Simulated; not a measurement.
# Pb2Au4Zr2S8, r2SCAN: a self-consistent calculation at fixed positions

Program: an electronic-structure code (development build), plane waves with its own PAW datasets. The cell is a known structure type with other elements put in, at an estimated volume, with no exact symmetry. It was generated, and needn't be a real material.

## Input

Lengths are in Å, energies in eV and positions fractional. Keys for the starting density, mixing and convergence are left out.

```yaml
crystal:
  lattice:
    - [0.02391029, 7.89848538, -0.23594191]
    - [7.70913204, -3.92674841, 0.2191687]
    - [2.12298717, 0.18968634, -5.81364567]
  atoms:
    - { symbol: Pb, position: [0.615243, 0.00095, 0.747898] }
    - { symbol: Pb, position: [0.377334, 0.992952, 0.258007] }
    - { symbol: Au, position: [0.627806, 0.502073, 0.759491] }
    - { symbol: Au, position: [0.122011, 0.496412, 0.735883] }
    - { symbol: Au, position: [0.376837, 0.508689, 0.227011] }
    - { symbol: Au, position: [0.869181, 0.494999, 0.274957] }
    - { symbol: Zr, position: [0.124805, 0.998919, 0.744447] }
    - { symbol: Zr, position: [0.883544, 0.997837, 0.243243] }
    - { symbol: S, position: [0.213819, 0.195893, 0.00274] }
    - { symbol: S, position: [0.996799, 0.811937, 0.496325] }
    - { symbol: S, position: [0.803573, 0.802935, 0.014733] }
    - { symbol: S, position: [0.990515, 0.200021, 0.505026] }
    - { symbol: S, position: [0.449208, 0.217147, 0.531037] }
    - { symbol: S, position: [0.230243, 0.788838, 0.975676] }
    - { symbol: S, position: [0.5633, 0.787588, 0.465183] }
    - { symbol: S, position: [0.757839, 0.213113, 0.042371] }
kpoints:
  mp_grid: { grid: [3, 3, 3], shift: [0.0, 0.0, 0.0] }
magnetization:
  spin_polarized: false
scf:
  occupations: { method: gaussian, width: 0.0242 }
  lower_state_search: "off"
hamiltonian:
  pseudopotentials: { kind: paw }
  xc: r2scan
basis:
  ecutwfc: 500
```

## Result

- Free energy: -92137.5289 eV per cell, -5758.5956 eV per atom (its zero depends on the PAW datasets)
- Energy extrapolated to zero smearing: -92137.5284 eV per cell
- Valence electrons: 176
- k-points at the start of the run: 14
- Spin: not polarised

Electrons near each atom are the smooth valence density's integral over a sphere (radii in Å: Pb 1.40, Au 1.40, Zr 1.40, S 1.32). The spheres may overlap, only waves up to 11 Å⁻¹ are summed, and the values aren't ionic charges.

| Atom | Electrons |
|---|---|
| Pb 1 | 11.96 |
| Pb 2 | 11.99 |
| Au 3 | 17.53 |
| Au 4 | 17.51 |
| Au 5 | 17.52 |
| Au 6 | 17.52 |
| Zr 7 | 10.18 |
| Zr 8 | 10.26 |
| S 9 | 5.42 |
| S 10 | 5.49 |
| S 11 | 5.47 |
| S 12 | 5.37 |
| S 13 | 5.36 |
| S 14 | 5.34 |
| S 15 | 5.37 |
| S 16 | 5.30 |

Long-wave Fourier components of the smooth valence density, as its integral over the cell times exp(-iG·r), in electrons:

| h k l | d, Å | Re | Im |
|---|---|---|---|
| 0 1 0 | 7.287 | -12.4 | 0.72 |
| 1 -1 0 | 6.981 | 1.50 | -0.96 |
| 1 0 0 | 6.893 | 1.33 | 0.90 |
| 0 0 1 | 5.833 | -1.35 | -0.86 |
| 0 1 1 | 5.534 | 1.78 | -0.12 |
| 1 0 1 | 5.001 | -1.37 | -1.66 |
| 1 -1 -1 | 4.725 | 1.49 | 1.51 |
| 1 -1 1 | 4.263 | 2.34 | 1.18 |
| 1 -2 0 | 4.164 | -1.75 | -3.10 |
| 1 1 0 | 4.109 | -1.90 | -2.08 |
| 1 0 -1 | 4.053 | -2.05 | -1.95 |
| 1 1 1 | 3.997 | 3.66 | -0.23 |
| 0 1 -1 | 3.959 | -1.38 | 0.94 |
| 2 -1 0 | 3.943 | 1.33 | 0.07 |

This state isn't known to be the ground state.
